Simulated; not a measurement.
# Ca2Cr2O8, r2SCAN +U: a self-consistent calculation at fixed positions

Program: an electronic-structure code (development build), plane waves with its own PAW datasets. The cell is a known structure type with other elements put in, at an estimated volume. It was generated, and needn't be a real material.

## Input

Lengths are in Å, energies in eV and positions fractional. Keys for the starting density, mixing and convergence are left out.

```yaml
crystal:
  lattice:
    - [-3.474172, 3.474172, 3.04465]
    - [3.474172, -3.474172, 3.04465]
    - [3.474172, 3.474172, -3.04465]
  atoms:
    - { symbol: Ca, position: [0.0, 0.0, 0.0] }
    - { symbol: Ca, position: [0.75, 0.25, 0.5] }
    - { symbol: Cr, position: [0.5, 0.5, 0.0] }
    - { symbol: Cr, position: [0.25, 0.75, 0.5] }
    - { symbol: O, position: [0.514, 0.332, 0.182] }
    - { symbol: O, position: [0.082, 0.4, 0.318] }
    - { symbol: O, position: [0.15, 0.332, 0.818] }
    - { symbol: O, position: [0.082, 0.764, 0.682] }
    - { symbol: O, position: [0.236, 0.918, 0.318] }
    - { symbol: O, position: [0.668, 0.486, 0.818] }
    - { symbol: O, position: [0.6, 0.918, 0.682] }
    - { symbol: O, position: [0.668, 0.85, 0.182] }
kpoints:
  mp_grid: { grid: [4, 4, 4], shift: [0.5, 0.5, 0.5] }
magnetization:
  spin_polarized: false
scf:
  occupations: { method: fermi_dirac }
  lower_state_search: "off"
hamiltonian:
  pseudopotentials: { kind: paw }
  xc: r2scan
  hubbard:
    projectors: all-electron-ortho-atomic
    sites: [{ species: Cr, l: d, u_eff: 3.54 }]
total_charge: -2
basis:
  ecutwfc: 500
```

## Result

- Free energy: -14940.6297 eV per cell, -1245.0525 eV per atom (its zero depends on the PAW datasets)
- Energy extrapolated to zero smearing: -14940.5174 eV per cell
- Valence electrons: 98
- k-points at the start of the run: 11
- Spin: not polarised

Electrons near each atom are the smooth valence density's integral over a sphere (radii in Å: Ca 1.40, Cr 1.40, O 0.95). The spheres may overlap, only waves up to 11 Å⁻¹ are summed, and the values aren't ionic charges.

| Atom | Electrons |
|---|---|
| Ca 1 | 8.84 |
| Ca 2 | 8.84 |
| Cr 3 | 17.42 |
| Cr 4 | 17.42 |
| O 5 | 5.88 |
| O 6 | 5.88 |
| O 7 | 5.88 |
| O 8 | 5.88 |
| O 9 | 5.88 |
| O 10 | 5.88 |
| O 11 | 5.88 |
| O 12 | 5.88 |

Eigenvalues of the Hubbard occupation matrices (for one spin):

- Cr 3 3d: 0.36 0.38 0.41 0.41 0.67
- Cr 4 3d: 0.36 0.38 0.41 0.41 0.67

Long-wave Fourier components of the smooth valence density, as its integral over the cell times exp(-iG·r), in electrons:

| h k l | d, Å | Re | Im |
|---|---|---|---|
| 0 1 0 | 4.580 | -5.90 | 5.90 |
| 0 1 -1 | 4.580 | -5.90 | -5.90 |
| 1 0 0 | 4.580 | -5.90 | -5.90 |
| 1 0 -1 | 4.580 | -5.90 | 5.90 |
| 1 -1 1 | 3.474 | 39.3 | 0.00 |
| 1 -1 -1 | 3.474 | 39.3 | 0.00 |
| 0 1 1 | 2.768 | -10.4 | -10.4 |
| 0 1 -2 | 2.768 | -10.4 | 10.4 |
| 1 0 1 | 2.768 | -10.4 | 10.4 |
| 1 0 -2 | 2.768 | -10.4 | -10.4 |
| 1 -2 0 | 2.768 | -10.4 | 10.4 |
| 1 -2 1 | 2.768 | -10.4 | -10.4 |
| 2 -1 0 | 2.768 | -10.4 | 10.4 |
| 2 -1 -1 | 2.768 | -10.4 | -10.4 |

This state isn't known to be the ground state.
